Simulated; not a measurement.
# Cu2F4, r2SCAN: a self-consistent calculation at fixed positions

Program: an electronic-structure code (development build), plane waves with its own PAW datasets. The cell is a known structure type with other elements put in, at an estimated volume. It was generated, and needn't be a real material.

## Input

Lengths are in Å, energies in eV and positions fractional. Keys for the starting density, mixing and convergence are left out.

```yaml
crystal:
  lattice:
    - [4.74599695, 0.0, 0.0]
    - [0.0, 4.74599695, 0.0]
    - [0.0, 0.0, 3.11978905]
  atoms:
    - { symbol: Cu, position: [0.0, 0.0, 0.0], spin: 1.0 }
    - { symbol: Cu, position: [0.5, 0.5, 0.5], spin: 1.0 }
    - { symbol: F, position: [0.304, 0.304, 0.0] }
    - { symbol: F, position: [0.696, 0.696, 0.0] }
    - { symbol: F, position: [0.804, 0.196, 0.5] }
    - { symbol: F, position: [0.196, 0.804, 0.5] }
kpoints:
  mp_grid: { grid: [4, 4, 6], shift: [0.5, 0.5, 0.5] }
magnetization:
  spin_polarized: true
scf:
  occupations: { method: gaussian, width: 0.0323 }
hamiltonian:
  pseudopotentials: { kind: paw }
  xc: r2scan
basis:
  ecutwfc: 500
```

## Result

- Free energy: -16500.4917 eV per cell, -2750.0820 eV per atom (its zero depends on the PAW datasets)
- Energy extrapolated to zero smearing: -16500.4910 eV per cell
- Valence electrons: 66
- k-points at the start of the run: 9
- Spin: collinear
- Total spin moment of the cell: about 2.0 μB

Electrons near each atom are the smooth valence density's integral over a sphere (radii in Å: Cu 1.40, F 0.96). The spheres may overlap, only waves up to 11 Å⁻¹ are summed, and the values aren't ionic charges. The spin moments are the program's own, from other spheres that don't overlap.

| Atom | Electrons | Spin moment, μB |
|---|---|---|
| Cu 1 | 18.57 | 0.77 |
| Cu 2 | 18.57 | 0.77 |
| F 3 | 6.74 | 0.12 |
| F 4 | 6.74 | 0.12 |
| F 5 | 6.74 | 0.12 |
| F 6 | 6.74 | 0.12 |

Long-wave Fourier components of the smooth valence density, as its integral over the cell times exp(-iG·r), in electrons:

| h k l | d, Å | Re | Im |
|---|---|---|---|
| 1 1 0 | 3.356 | 32.5 | 0.00 |
| 1 -1 0 | 3.356 | 32.5 | 0.00 |
| 0 1 1 | 2.607 | 20.3 | 0.00 |
| 0 1 -1 | 2.607 | 20.3 | 0.00 |
| 1 0 1 | 2.607 | 20.3 | 0.00 |
| 1 0 -1 | 2.607 | 20.3 | 0.00 |
| 0 2 0 | 2.373 | 11.1 | 0.00 |
| 2 0 0 | 2.373 | 11.1 | 0.00 |
| 1 1 1 | 2.285 | -16.2 | 0.00 |
| 1 1 -1 | 2.285 | -16.2 | 0.00 |
| 1 -1 1 | 2.285 | 16.2 | 0.00 |
| 1 -1 -1 | 2.285 | 16.2 | 0.00 |
| 1 2 0 | 2.123 | 10.0 | 0.00 |
| 1 -2 0 | 2.123 | -10.0 | 0.00 |

This state isn't known to be the ground state.
